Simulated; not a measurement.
# PbNCa3, r2SCAN: a self-consistent calculation at fixed positions

Program: an electronic-structure code (development build), plane waves with its own PAW datasets. The cell is disordered. It was generated, and needn't be a real material.

## Input

Lengths are in Å, energies in eV and positions fractional. Keys for the starting density, mixing and convergence are left out.

```yaml
crystal:
  lattice:
    - [4.574799, 0.041837, 0.139582]
    - [-0.561148, 5.289279, 0.684647]
    - [-0.252962, 1.526671, 5.884535]
  atoms:
    - { symbol: Pb, position: [0.019392, 0.207926, 0.905443] }
    - { symbol: "N", position: [0.626903, 0.336203, 0.616609] }
    - { symbol: Ca, position: [0.147752, 0.285657, 0.381929] }
    - { symbol: Ca, position: [0.612429, 0.850351, 0.332294] }
    - { symbol: Ca, position: [0.36219, 0.753301, 0.860723] }
kpoints:
  mp_grid: { grid: [4, 4, 3], shift: [0.5, 0.5, 0.5] }
magnetization:
  spin_polarized: false
scf:
  occupations: { method: fermi_dirac }
  lower_state_search: "off"
hamiltonian:
  pseudopotentials: { kind: paw }
  xc: r2scan
basis:
  ecutwfc: 500
```

## Result

- Free energy: -17769.4896 eV per cell, -3553.8979 eV per atom (its zero depends on the PAW datasets)
- Energy extrapolated to zero smearing: -17769.4291 eV per cell
- Valence electrons: 49
- k-points at the start of the run: 24
- Spin: not polarised

Electrons near each atom are the smooth valence density's integral over a sphere (radii in Å: Pb 1.40, N 1.02, Ca 1.40). The spheres may overlap, only waves up to 11 Å⁻¹ are summed, and the values aren't ionic charges.

| Atom | Electrons |
|---|---|
| Pb 1 | 12.14 |
| N 2 | 4.47 |
| Ca 3 | 8.47 |
| Ca 4 | 8.43 |
| Ca 5 | 8.43 |

Long-wave Fourier components of the smooth valence density, as its integral over the cell times exp(-iG·r), in electrons:

| h k l | d, Å | Re | Im |
|---|---|---|---|
| 0 0 1 | 5.638 | 1.33 | 3.25 |
| 0 1 0 | 4.948 | 3.44 | -8.07 |
| 0 1 1 | 4.696 | 6.08 | -1.03 |
| 1 0 0 | 4.556 | 1.49 | -4.89 |
| 1 0 1 | 3.591 | 9.07 | -2.84 |
| 1 -1 0 | 3.523 | 2.06 | 19.2 |
| 1 0 -1 | 3.498 | 3.59 | -5.70 |
| 1 -1 -1 | 3.387 | -6.38 | 10.8 |
| 1 1 0 | 3.204 | -1.91 | -14.7 |
| 0 1 -1 | 3.174 | 0.33 | 3.61 |
| 1 1 1 | 3.164 | 11.7 | 7.56 |
| 0 1 2 | 2.978 | -1.61 | -1.53 |
| 0 0 2 | 2.819 | -0.11 | 18.2 |
| 1 -1 1 | 2.703 | 0.68 | -0.57 |

This state isn't known to be the ground state.
